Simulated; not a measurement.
# O9PrTa2Tl2, r2SCAN: a self-consistent calculation at fixed positions

Program: an electronic-structure code (development build), plane waves with its own PAW datasets. The cell is a known structure type with other elements put in, at an estimated volume. It was generated, and needn't be a real material.

## Input

Lengths are in Å, energies in eV and positions fractional. Keys for the starting density, mixing and convergence are left out.

```yaml
crystal:
  lattice:
    - [0.0, 3.912392, 0.0]
    - [3.912392, 0.0, 0.0]
    - [1.956196, 1.956196, -12.747333]
  atoms:
    - { symbol: O, position: [0.34032, 0.34032, 0.31936] }
    - { symbol: O, position: [0.65968, 0.65968, 0.68064] }
    - { symbol: Pr, position: [0.0, 0.0, 0.0] }
    - { symbol: Ta, position: [0.412, 0.412, 0.176] }
    - { symbol: Ta, position: [0.588, 0.588, 0.824] }
    - { symbol: O, position: [0.5, 0.5, 0.0] }
    - { symbol: O, position: [0.75, 0.25, 0.5] }
    - { symbol: O, position: [0.25, 0.75, 0.5] }
    - { symbol: O, position: [0.92127, 0.42127, 0.15746] }
    - { symbol: O, position: [0.42127, 0.92127, 0.15746] }
    - { symbol: O, position: [0.07873, 0.57873, 0.84254] }
    - { symbol: O, position: [0.57873, 0.07873, 0.84254] }
    - { symbol: Tl, position: [0.20187, 0.20187, 0.59626] }
    - { symbol: Tl, position: [0.79813, 0.79813, 0.40374] }
kpoints:
  mp_grid: { grid: [5, 5, 2], shift: [0.0, 0.0, 0.5] }
magnetization:
  spin_polarized: false
scf:
  occupations: { method: fermi_dirac }
  lower_state_search: standard
hamiltonian:
  pseudopotentials: { kind: paw }
  xc: r2scan
basis:
  ecutwfc: 500
```

## Result

- Free energy: -54878.6922 eV per cell, -3919.9066 eV per atom (its zero depends on the PAW datasets)
- Energy extrapolated to zero smearing: -54878.4853 eV per cell
- Valence electrons: 119
- k-points at the start of the run: 15
- Spin: not polarised

Electrons near each atom are the smooth valence density's integral over a sphere (radii in Å: O 0.95, Pr 1.40, Ta 1.40, Tl 1.40). The spheres may overlap, only waves up to 11 Å⁻¹ are summed, and the values aren't ionic charges.

| Atom | Electrons |
|---|---|
| O 1 | 5.68 |
| O 2 | 5.68 |
| Pr 3 | 10.23 |
| Ta 4 | 12.08 |
| Ta 5 | 12.08 |
| O 6 | 5.72 |
| O 7 | 5.57 |
| O 8 | 5.57 |
| O 9 | 5.84 |
| O 10 | 5.84 |
| O 11 | 5.84 |
| O 12 | 5.84 |
| Tl 13 | 11.10 |
| Tl 14 | 11.10 |

Long-wave Fourier components of the smooth valence density, as its integral over the cell times exp(-iG·r), in electrons:

| h k l | d, Å | Re | Im |
|---|---|---|---|
| 0 0 1 | 12.747 | 4.82 | 0.00 |
| 0 0 2 | 6.374 | 6.02 | 0.00 |
| 0 0 3 | 4.249 | -20.4 | 0.00 |
| 0 1 0 | 3.867 | -12.0 | 0.00 |
| 0 1 1 | 3.867 | -12.0 | 0.00 |
| 1 0 0 | 3.867 | -12.0 | 0.00 |
| 1 0 1 | 3.867 | -12.0 | 0.00 |
| 0 1 2 | 3.554 | 0.38 | 0.00 |
| 0 1 -1 | 3.554 | 0.38 | 0.00 |
| 1 0 2 | 3.554 | 0.38 | 0.00 |
| 1 0 -1 | 3.554 | 0.38 | 0.00 |
| 0 0 4 | 3.187 | -9.32 | 0.00 |
| 0 1 3 | 3.104 | 25.1 | 0.00 |
| 0 1 -2 | 3.104 | 25.1 | 0.00 |

This state isn't known to be the ground state.
